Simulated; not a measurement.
# KAlS2O8, r2SCAN: a self-consistent calculation at fixed positions

Program: an electronic-structure code (development build), plane waves with its own PAW datasets. The cell is a slab in vacuum. It was generated, and needn't be a real material.

## Input

Lengths are in Å, energies in eV and positions fractional. Keys for the starting density, mixing and convergence are left out.

```yaml
crystal:
  lattice:
    - [4.663877, 0.0, 0.0]
    - [-2.335274, -8.970753, 0.0]
    - [0.0, 0.0, 19.6221986]
  atoms:
    - { symbol: K, position: [0.932325, 0.04091, 0.44823479] }
    - { symbol: Al, position: [0.693445, 0.627133, 0.52453458] }
    - { symbol: S, position: [0.369192, 0.942871, 0.53963619] }
    - { symbol: S, position: [0.079107, 0.3718, 0.51529394] }
    - { symbol: O, position: [0.468429, 0.094999, 0.50733575] }
    - { symbol: O, position: [0.964441, 0.181599, 0.55692892] }
    - { symbol: O, position: [0.027056, 0.853652, 0.56233192] }
    - { symbol: O, position: [0.92447, 0.689362, 0.43318286] }
    - { symbol: O, position: [0.437451, 0.786187, 0.50001424] }
    - { symbol: O, position: [0.27126, 0.375613, 0.43503474] }
    - { symbol: O, position: [0.335297, 0.490242, 0.56681715] }
    - { symbol: O, position: [0.840682, 0.425922, 0.50967893] }
kpoints:
  mp_grid: { grid: [4, 2, 1], shift: [0.5, 0.0, 0.0] }
magnetization:
  spin_polarized: false
scf:
  occupations: { method: fermi_dirac }
  lower_state_search: "off"
hamiltonian:
  pseudopotentials: { kind: paw }
  xc: r2scan
efield:
  axis: 3
  dipole_correction: true
basis:
  ecutwfc: 500
```

## Result

- Free energy: -8429.3061 eV per cell, -702.4422 eV per atom (its zero depends on the PAW datasets)
- Energy extrapolated to zero smearing: -8429.1749 eV per cell
- Valence electrons: 72
- k-points at the start of the run: 4
- Spin: not polarised

Electrons near each atom are the smooth valence density's integral over a sphere (radii in Å: K 1.40, Al 1.40, S 1.32, O 0.95). The spheres may overlap, only waves up to 11 Å⁻¹ are summed, and the values aren't ionic charges.

| Atom | Electrons |
|---|---|
| K 1 | 7.88 |
| Al 2 | 1.78 |
| S 3 | 6.96 |
| S 4 | 7.77 |
| O 5 | 5.78 |
| O 6 | 5.44 |
| O 7 | 5.64 |
| O 8 | 5.31 |
| O 9 | 5.58 |
| O 10 | 5.47 |
| O 11 | 5.68 |
| O 12 | 6.14 |

Long-wave Fourier components of the smooth valence density, as its integral over the cell times exp(-iG·r), in electrons:

| h k l | d, Å | Re | Im |
|---|---|---|---|
| 0 0 1 | 19.622 | -68.0 | 2.25 |
| 0 0 2 | 9.811 | 56.8 | -4.19 |
| 0 1 0 | 8.971 | 2.23 | -2.38 |
| 0 1 1 | 8.159 | -2.04 | 3.04 |
| 0 1 -1 | 8.159 | -2.65 | 1.79 |
| 0 1 2 | 6.620 | 2.03 | -3.57 |
| 0 1 -2 | 6.620 | 3.20 | -1.44 |
| 0 0 3 | 6.541 | -41.0 | 5.62 |
| 0 1 3 | 5.285 | -2.03 | 3.75 |
| 0 1 -3 | 5.285 | -3.72 | 1.34 |
| 0 0 4 | 4.905 | 23.9 | -6.43 |
| 1 -1 0 | 4.514 | 1.75 | 6.48 |
| 1 0 0 | 4.513 | 10.9 | -6.72 |
| 0 2 0 | 4.485 | 5.13 | 7.01 |

This state isn't known to be the ground state.
